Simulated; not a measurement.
# ReBa2F6Ca, PBE: a self-consistent calculation at fixed positions

Program: an electronic-structure code (development build), plane waves with its own PAW datasets. The cell is a known structure type with other elements put in, then strained and with its atoms displaced. It was generated, and needn't be a real material.

## Input

Lengths are in Å, energies in eV and positions fractional. Keys for the starting density, mixing and convergence are left out.

```yaml
crystal:
  lattice:
    - [-0.036189, 6.248778, -0.140625]
    - [6.202694, -0.036189, 5.3e-05]
    - [3.083215, 3.206169, -4.581257]
  atoms:
    - { symbol: Re, position: [0.021889, 0.005173, 0.013309] }
    - { symbol: Ba, position: [0.760185, 0.220862, 0.517024] }
    - { symbol: Ba, position: [0.209123, 0.766532, 0.550572] }
    - { symbol: F, position: [0.231612, 0.237115, 0.993058] }
    - { symbol: F, position: [0.217357, 0.709345, 0.022581] }
    - { symbol: F, position: [0.733114, 0.783956, 0.036307] }
    - { symbol: F, position: [0.77137, 0.252962, 0.01832] }
    - { symbol: F, position: [0.244882, 0.263333, 0.493513] }
    - { symbol: F, position: [0.763417, 0.775615, 0.495783] }
    - { symbol: Ca, position: [0.519753, 0.523026, 0.00801] }
kpoints:
  mp_grid: { grid: [4, 4, 4], shift: [0.5, 0.5, 0.0] }
magnetization:
  spin_polarized: false
scf:
  occupations: { method: fermi_dirac }
  lower_state_search: "off"
hamiltonian:
  pseudopotentials: { kind: paw }
  xc: pbe
basis:
  ecutwfc: 420
```

## Result

- Free energy: -29438.8864 eV per cell, -2943.8886 eV per atom (its zero depends on the PAW datasets)
- Energy extrapolated to zero smearing: -29438.8000 eV per cell
- Valence electrons: 87
- k-points at the start of the run: 32
- Spin: not polarised

Electrons near each atom are the smooth valence density's integral over a sphere (radii in Å: Re 1.40, Ba 1.40, F 0.96, Ca 1.40). The spheres may overlap, only waves up to 11 Å⁻¹ are summed, and the values aren't ionic charges.

| Atom | Electrons |
|---|---|
| Re 1 | 13.90 |
| Ba 2 | 7.35 |
| Ba 3 | 7.35 |
| F 4 | 6.81 |
| F 5 | 6.71 |
| F 6 | 6.71 |
| F 7 | 6.69 |
| F 8 | 6.69 |
| F 9 | 6.70 |
| Ca 10 | 8.68 |

Long-wave Fourier components of the smooth valence density, as its integral over the cell times exp(-iG·r), in electrons:

| h k l | d, Å | Re | Im |
|---|---|---|---|
| 1 0 1 | 5.244 | 6.39 | -1.39 |
| 0 1 1 | 5.111 | 2.56 | 0.28 |
| 0 1 0 | 5.109 | 6.88 | 0.45 |
| 1 0 0 | 5.029 | 9.20 | -0.52 |
| 0 0 1 | 4.508 | 19.6 | -2.02 |
| 1 -1 0 | 4.426 | 19.7 | 2.72 |
| 1 1 1 | 4.375 | 18.8 | -4.76 |
| 1 -1 1 | 3.209 | 11.1 | -1.17 |
| 1 1 2 | 3.190 | 10.4 | -5.94 |
| 2 0 1 | 3.122 | 10.2 | -5.91 |
| 1 -1 -1 | 3.110 | 8.77 | 3.62 |
| 0 2 1 | 3.101 | 11.0 | -5.27 |
| 1 1 0 | 3.091 | 9.70 | 0.76 |
| 1 0 2 | 2.756 | 6.82 | -1.43 |

This state isn't known to be the ground state.
